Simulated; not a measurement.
# Os2Sb4, PBE: a self-consistent calculation at fixed positions

Program: an electronic-structure code (development build), plane waves with its own PAW datasets. The cell matches entry 9009918 of the Crystallography Open Database, at 1.018 times its volume per atom.

## Input

Lengths are in Å, energies in eV and positions fractional. Keys for the starting density, mixing and convergence are left out.

```yaml
crystal:
  lattice:
    - [5.97735, 0.0, 0.0]
    - [0.0, 6.728103, 0.0]
    - [0.0, 0.0, 3.230492]
  atoms:
    - { symbol: Os, position: [0.0, 0.0, 0.0] }
    - { symbol: Os, position: [0.5, 0.5, 0.5] }
    - { symbol: Sb, position: [0.1848, 0.3596, 0.0] }
    - { symbol: Sb, position: [0.8152, 0.6404, 0.0] }
    - { symbol: Sb, position: [0.6848, 0.1404, 0.5] }
    - { symbol: Sb, position: [0.3152, 0.8596, 0.5] }
kpoints:
  mp_grid: { grid: [3, 3, 6], shift: [0.5, 0.0, 0.0] }
magnetization:
  spin_polarized: false
scf:
  occupations: { method: fermi_dirac }
  lower_state_search: "off"
hamiltonian:
  pseudopotentials: { kind: paw }
  xc: pbe
basis:
  ecutwfc: 420
```

## Result

- Free energy: -48706.9519 eV per cell, -8117.8253 eV per atom (its zero depends on the PAW datasets)
- Energy extrapolated to zero smearing: -48706.9463 eV per cell
- Valence electrons: 92
- k-points at the start of the run: 16
- Spin: not polarised

Electrons near each atom are the smooth valence density's integral over a sphere (radii in Å: Os 1.40, Sb 1.40). The spheres may overlap, only waves up to 11 Å⁻¹ are summed, and the values aren't ionic charges.

| Atom | Electrons |
|---|---|
| Os 1 | 14.98 |
| Os 2 | 14.98 |
| Sb 3 | 13.26 |
| Sb 4 | 13.26 |
| Sb 5 | 13.26 |
| Sb 6 | 13.26 |

Long-wave Fourier components of the smooth valence density, as its integral over the cell times exp(-iG·r), in electrons:

| h k l | d, Å | Re | Im |
|---|---|---|---|
| 1 1 0 | 4.469 | 13.0 | 0.00 |
| 1 -1 0 | 4.469 | 13.0 | 0.00 |
| 0 2 0 | 3.364 | 12.8 | 0.00 |
| 2 0 0 | 2.989 | -6.01 | 0.00 |
| 1 2 0 | 2.932 | 31.1 | 0.00 |
| 1 -2 0 | 2.932 | -31.1 | 0.00 |
| 0 1 1 | 2.912 | -4.30 | 0.00 |
| 0 1 -1 | 2.912 | -4.30 | 0.00 |
| 1 0 1 | 2.842 | 30.9 | 0.00 |
| 1 0 -1 | 2.842 | 30.9 | 0.00 |
| 2 1 0 | 2.731 | -18.4 | 0.00 |
| 2 -1 0 | 2.731 | 18.4 | 0.00 |
| 1 1 1 | 2.618 | -22.2 | 0.00 |
| 1 1 -1 | 2.618 | -22.2 | 0.00 |

This state isn't known to be the ground state.
